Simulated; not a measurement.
# Cl2, PBE: a self-consistent calculation at fixed positions

Program: an electronic-structure code (development build), plane waves with its own PAW datasets. The cell is a known structure type with other elements put in, at an estimated volume. It was generated, and needn't be a real material.

## Input

Lengths are in Å, energies in eV and positions fractional. Keys for the starting density, mixing and convergence are left out.

```yaml
crystal:
  lattice:
    - [3.527596, 0.0, 0.0]
    - [-1.763798, 3.054989, 0.0]
    - [0.0, 0.0, 5.567801]
  atoms:
    - { symbol: Cl, position: [0.3333, 0.6667, 0.25] }
    - { symbol: Cl, position: [0.6666, 0.3333, 0.75] }
kpoints:
  mp_grid: { grid: [6, 6, 3], shift: [0.0, 0.0, 0.5] }
magnetization:
  spin_polarized: false
scf:
  occupations: { method: fermi_dirac }
  lower_state_search: "off"
hamiltonian:
  pseudopotentials: { kind: paw }
  xc: pbe
basis:
  ecutwfc: 420
```

## Result

- Free energy: -2156.9504 eV per cell, -1078.4752 eV per atom (its zero depends on the PAW datasets)
- Energy extrapolated to zero smearing: -2156.8382 eV per cell
- Valence electrons: 14
- k-points at the start of the run: 26
- Spin: not polarised

Electrons near each atom are the smooth valence density's integral over a sphere (radii in Å: Cl 1.28). The spheres may overlap, only waves up to 11 Å⁻¹ are summed, and the values aren't ionic charges.

| Atom | Electrons |
|---|---|
| Cl 1 | 5.80 |
| Cl 2 | 5.80 |

Long-wave Fourier components of the smooth valence density, as its integral over the cell times exp(-iG·r), in electrons:

| h k l | d, Å | Re | Im |
|---|---|---|---|
| 0 1 0 | 3.055 | -3.45 | 0.00 |
| 1 0 0 | 3.055 | -3.45 | 0.00 |
| 1 -1 0 | 3.055 | -3.45 | 0.00 |
| 0 0 2 | 2.784 | -6.03 | 0.00 |
| 0 1 1 | 2.678 | 4.87 | 0.00 |
| 0 1 -1 | 2.678 | -4.87 | 0.00 |
| 1 0 1 | 2.678 | -4.87 | 0.00 |
| 1 0 -1 | 2.678 | 4.87 | 0.00 |
| 1 -1 1 | 2.678 | 4.87 | 0.00 |
| 1 -1 -1 | 2.678 | -4.87 | 0.00 |
| 0 1 2 | 2.058 | 1.51 | 0.00 |
| 0 1 -2 | 2.058 | 1.51 | 0.00 |
| 1 0 2 | 2.058 | 1.51 | 0.00 |
| 1 0 -2 | 2.058 | 1.51 | 0.00 |

This state isn't known to be the ground state.
